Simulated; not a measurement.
# N4C2Cu2Ir, a composed functional: a self-consistent calculation at fixed positions

Program: an electronic-structure code (development build), plane waves with its own PAW datasets. The cell is a crystal's, with a point defect. It was generated, and needn't be a real material.

## Input

Lengths are in Å, energies in eV and positions fractional. Keys for the starting density, mixing and convergence are left out.

```yaml
crystal:
  lattice:
    - [3.213366, 0.011411, 0.041268]
    - [1.594902, -3.25636, 0.002664]
    - [-0.129654, -0.054684, -10.160568]
  atoms:
    - { symbol: "N", position: [0.384128, 0.241344, 0.617857] }
    - { symbol: "N", position: [0.617379, 0.772699, 0.114735] }
    - { symbol: "N", position: [0.621203, 0.759995, 0.379515] }
    - { symbol: "N", position: [0.376835, 0.240952, 0.877103] }
    - { symbol: C, position: [0.380917, 0.212046, 0.751286] }
    - { symbol: C, position: [0.603808, 0.788987, 0.246287] }
    - { symbol: Cu, position: [0.004268, 0.996025, 0.998114] }
    - { symbol: Cu, position: [0.989099, 0.991756, 0.500751] }
    - { symbol: Ir, position: [0.954479, 0.140855, 0.262184] }
kpoints:
  mp_grid: { grid: [6, 6, 2], shift: [0.0, 0.0, 0.0] }
magnetization:
  spin_polarized: false
scf:
  occupations: { method: fermi_dirac }
  lower_state_search: "off"
hamiltonian:
  pseudopotentials: { kind: paw }
  xc: { exchange: r2scan, correlation: pbesol }
basis:
  ecutwfc: 500
```

## Result

- Free energy: -27273.3298 eV per cell, -3030.3700 eV per atom (its zero depends on the PAW datasets)
- Energy extrapolated to zero smearing: -27273.2744 eV per cell
- Valence electrons: 83
- k-points at the start of the run: 40
- Spin: not polarised

Electrons near each atom are the smooth valence density's integral over a sphere (radii in Å: N 1.02, C 1.06, Cu 1.40, Ir 1.40). The spheres may overlap, only waves up to 11 Å⁻¹ are summed, and the values aren't ionic charges.

| Atom | Electrons |
|---|---|
| N 1 | 5.02 |
| N 2 | 5.09 |
| N 3 | 5.11 |
| N 4 | 5.17 |
| C 5 | 4.59 |
| C 6 | 5.21 |
| Cu 7 | 18.42 |
| Cu 8 | 18.50 |
| Ir 9 | 16.47 |

Long-wave Fourier components of the smooth valence density, as its integral over the cell times exp(-iG·r), in electrons:

| h k l | d, Å | Re | Im |
|---|---|---|---|
| 0 0 1 | 10.158 | -1.11 | -15.6 |
| 0 0 2 | 5.079 | 15.4 | 2.27 |
| 0 0 3 | 3.386 | 2.30 | 11.4 |
| 0 1 0 | 3.262 | 39.1 | -7.24 |
| 0 1 1 | 3.115 | 5.42 | -6.24 |
| 0 1 -1 | 3.096 | -5.93 | 7.00 |
| 1 0 0 | 2.890 | 25.1 | 3.15 |
| 1 1 0 | 2.874 | 23.4 | -3.65 |
| 1 0 -1 | 2.800 | -11.7 | 7.09 |
| 1 1 -1 | 2.779 | 12.6 | 6.01 |
| 1 0 1 | 2.760 | 10.2 | -10.1 |
| 0 1 2 | 2.758 | 22.4 | 9.04 |
| 1 1 1 | 2.752 | -13.9 | -8.73 |
| 0 1 -2 | 2.731 | 19.9 | 7.25 |

This state isn't known to be the ground state.
